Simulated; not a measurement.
# Tb6O9, a composed functional: a self-consistent calculation at fixed positions

Program: an electronic-structure code (development build), plane waves with its own PAW datasets. The cell matches entry 2002285 of the Crystallography Open Database, at 0.998 times its volume per atom.

## Input

Lengths are in Å, energies in eV and positions fractional. Keys for the starting density, mixing and convergence are left out.

```yaml
crystal:
  lattice:
    - [7.01073306, 1.7669246, 0.0]
    - [7.01073306, -1.7669246, 0.0]
    - [1.52774017, 0.0, -8.57668997]
  atoms:
    - { symbol: Tb, position: [0.6349, 0.6349, 0.5114] }
    - { symbol: Tb, position: [0.3651, 0.3651, 0.4886] }
    - { symbol: Tb, position: [0.6901, 0.6901, 0.8616] }
    - { symbol: Tb, position: [0.3099, 0.3099, 0.1384] }
    - { symbol: Tb, position: [0.9666, 0.9666, 0.8129] }
    - { symbol: Tb, position: [0.0334, 0.0334, 0.1871] }
    - { symbol: O, position: [0.128, 0.128, 0.724] }
    - { symbol: O, position: [0.872, 0.872, 0.276] }
    - { symbol: O, position: [0.827, 0.827, 0.976] }
    - { symbol: O, position: [0.173, 0.173, 0.024] }
    - { symbol: O, position: [0.793, 0.793, 0.627] }
    - { symbol: O, position: [0.207, 0.207, 0.373] }
    - { symbol: O, position: [0.478, 0.478, 0.665] }
    - { symbol: O, position: [0.522, 0.522, 0.335] }
    - { symbol: O, position: [0.5, 0.5, 0.0] }
kpoints:
  mp_grid: { grid: [5, 5, 2], shift: [0.0, 0.0, 0.0] }
magnetization:
  spin_polarized: false
scf:
  occupations: { method: fermi_dirac }
  lower_state_search: standard
hamiltonian:
  pseudopotentials: { kind: paw }
  xc: { exchange: r2scan, correlation: pbesol }
basis:
  ecutwfc: 500
```

## Result

- Free energy: -64938.4277 eV per cell, -4329.2285 eV per atom (its zero depends on the PAW datasets)
- Energy extrapolated to zero smearing: -64938.4262 eV per cell
- Valence electrons: 168
- k-points at the start of the run: 26 (the crystal's symmetry wasn't imposed)
- Spin: not polarised

Electrons near each atom are the smooth valence density's integral over a sphere (radii in Å: Tb 1.40, O 0.95). The spheres may overlap, only waves up to 11 Å⁻¹ are summed, and the values aren't ionic charges.

| Atom | Electrons |
|---|---|
| Tb 1 | 16.76 |
| Tb 2 | 16.76 |
| Tb 3 | 16.88 |
| Tb 4 | 16.88 |
| Tb 5 | 16.97 |
| Tb 6 | 16.97 |
| O 7 | 5.74 |
| O 8 | 5.74 |
| O 9 | 5.81 |
| O 10 | 5.81 |
| O 11 | 5.74 |
| O 12 | 5.74 |
| O 13 | 5.80 |
| O 14 | 5.80 |
| O 15 | 5.67 |

Long-wave Fourier components of the smooth valence density, as its integral over the cell times exp(-iG·r), in electrons:

| h k l | d, Å | Re | Im |
|---|---|---|---|
| 0 0 1 | 8.577 | 2.63 | 0.00 |
| 1 1 0 | 6.902 | 1.99 | 0.00 |
| 1 1 1 | 5.907 | 10.8 | 0.00 |
| 1 1 -1 | 4.968 | -8.78 | 0.00 |
| 0 0 2 | 4.288 | 3.36 | 0.00 |
| 1 1 2 | 3.968 | -13.9 | 0.00 |
| 2 2 0 | 3.451 | -1.28 | 0.00 |
| 0 1 0 | 3.424 | -1.93 | -0.01 |
| 1 0 0 | 3.424 | -1.93 | 0.01 |
| 2 2 1 | 3.416 | -7.25 | 0.00 |
| 1 1 -2 | 3.386 | -28.7 | 0.00 |
| 0 1 1 | 3.228 | -2.14 | 0.01 |
| 1 0 1 | 3.228 | -2.14 | -0.01 |
| 0 1 -1 | 3.133 | 43.5 | 0.01 |

This state isn't known to be the ground state.
